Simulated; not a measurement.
# Sr2H2I2, PBE0: a self-consistent calculation at fixed positions

Program: an electronic-structure code (development build), plane waves with its own PAW datasets. The cell is strained, with displaced atoms. It was generated, and needn't be a real material.

## Input

Lengths are in Å, energies in eV and positions fractional. Keys for the starting density, mixing and convergence are left out.

```yaml
crystal:
  lattice:
    - [4.19216, -0.150224, 0.145582]
    - [-0.150224, 4.357189, -0.005552]
    - [0.281439, -0.010732, 8.102728]
  atoms:
    - { symbol: Sr, position: [0.991917, 0.44298, 0.210094] }
    - { symbol: Sr, position: [0.535034, 0.973527, 0.792612] }
    - { symbol: H, position: [0.044533, 0.992159, 0.988644] }
    - { symbol: H, position: [0.526118, 0.564414, 0.992002] }
    - { symbol: I, position: [0.02535, 0.51603, 0.682613] }
    - { symbol: I, position: [0.571322, 0.963881, 0.28212] }
kpoints:
  mp_grid: { grid: [3, 3, 1], shift: [0, 0, 0] }
magnetization:
  spin_polarized: false
scf:
  occupations: { method: gaussian, width: 0.0505 }
hamiltonian:
  pseudopotentials: { kind: paw }
  xc: pbe0
basis:
  ecutwfc: 420
```

## Result

The hybrid ran on the mesh above. Its free energy and density were then corrected to a 4×4×3 mesh, by adding the change that a PBE run showed between the two meshes.

- Free energy: -22163.5230 eV per cell, -3693.9205 eV per atom (its zero depends on the PAW datasets)
- Valence electrons: 56
- k-points at the start of the run: 5
- Spin: not polarised

Electrons near each atom are the smooth valence density's integral over a sphere (radii in Å: Sr 1.40, H 0.66, I 1.40). The spheres may overlap, only waves up to 11 Å⁻¹ are summed, and the values aren't ionic charges.

| Atom | Electrons |
|---|---|
| Sr 1 | 8.11 |
| Sr 2 | 8.05 |
| H 3 | 0.62 |
| H 4 | 0.62 |
| I 5 | 15.24 |
| I 6 | 15.30 |

Long-wave Fourier components of the smooth valence density, as its integral over the cell times exp(-iG·r), in electrons:

| h k l | d, Å | Re | Im |
|---|---|---|---|
| 0 0 1 | 8.088 | -3.00 | -0.95 |
| 0 1 0 | 4.349 | 0.13 | 3.48 |
| 1 0 0 | 4.177 | 1.24 | 5.10 |
| 0 0 2 | 4.044 | -28.5 | -4.01 |
| 0 1 1 | 3.832 | 1.40 | -12.6 |
| 0 1 -1 | 3.829 | 4.25 | 10.8 |
| 1 0 1 | 3.821 | 3.18 | 10.5 |
| 1 0 -1 | 3.611 | -8.51 | -10.2 |
| 1 -1 0 | 3.124 | -26.1 | 10.4 |
| 1 0 2 | 3.012 | -1.76 | -19.9 |
| 1 -1 1 | 2.966 | 10.4 | -1.97 |
| 0 1 2 | 2.963 | -3.81 | 14.1 |
| 0 1 -2 | 2.960 | -1.16 | -17.4 |
| 1 1 0 | 2.912 | -26.2 | 2.61 |

This state isn't known to be the ground state.
